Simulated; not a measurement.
# CaMn2As2, PBE: a self-consistent calculation at fixed positions

Program: an electronic-structure code (development build), plane waves with its own PAW datasets. The cell is a known structure type with other elements put in, at an estimated volume. It was generated, and needn't be a real material.

## Input

Lengths are in Å, energies in eV and positions fractional. Keys for the starting density, mixing and convergence are left out.

```yaml
crystal:
  lattice:
    - [2.121181, 3.673993, 0.0]
    - [-2.121181, 3.673993, 0.0]
    - [0.0, 0.0, 6.969595]
  atoms:
    - { symbol: Ca, position: [0.0, 0.0, 0.0] }
    - { symbol: Mn, position: [0.3333, 0.3334, 0.6342] }
    - { symbol: Mn, position: [0.6667, 0.6666, 0.3658] }
    - { symbol: As, position: [0.3333, 0.3334, 0.2507] }
    - { symbol: As, position: [0.6667, 0.6666, 0.7493] }
kpoints:
  mp_grid: { grid: [5, 5, 3], shift: [0.0, 0.0, 0.5] }
magnetization:
  spin_polarized: false
scf:
  occupations: { method: fermi_dirac }
  lower_state_search: "off"
hamiltonian:
  pseudopotentials: { kind: paw }
  xc: pbe
basis:
  ecutwfc: 420
```

## Result

- Free energy: -19326.7919 eV per cell, -3865.3584 eV per atom (its zero depends on the PAW datasets)
- Energy extrapolated to zero smearing: -19326.6195 eV per cell
- Valence electrons: 70
- k-points at the start of the run: 24
- Spin: not polarised

Electrons near each atom are the smooth valence density's integral over a sphere (radii in Å: Ca 1.40, Mn 1.40, As 1.40). The spheres may overlap, only waves up to 11 Å⁻¹ are summed, and the values aren't ionic charges.

| Atom | Electrons |
|---|---|
| Ca 1 | 8.45 |
| Mn 2 | 14.21 |
| Mn 3 | 14.21 |
| As 4 | 14.13 |
| As 5 | 14.13 |

Long-wave Fourier components of the smooth valence density, as its integral over the cell times exp(-iG·r), in electrons:

| h k l | d, Å | Re | Im |
|---|---|---|---|
| 0 0 1 | 6.970 | -9.91 | 0.00 |
| 0 1 0 | 3.674 | -16.4 | 0.00 |
| 1 0 0 | 3.674 | -16.4 | 0.00 |
| 1 1 0 | 3.674 | -16.4 | 0.00 |
| 0 0 2 | 3.485 | -18.4 | 0.00 |
| 0 1 1 | 3.250 | 8.96 | 0.00 |
| 0 1 -1 | 3.250 | 17.4 | 0.00 |
| 1 0 1 | 3.250 | 8.95 | 0.00 |
| 1 0 -1 | 3.250 | 17.4 | 0.00 |
| 1 1 1 | 3.250 | 17.4 | 0.00 |
| 1 1 -1 | 3.250 | 8.95 | 0.00 |
| 0 1 2 | 2.528 | -0.94 | 0.00 |
| 0 1 -2 | 2.528 | 30.4 | 0.00 |
| 1 0 2 | 2.528 | -0.95 | 0.00 |

This state isn't known to be the ground state.
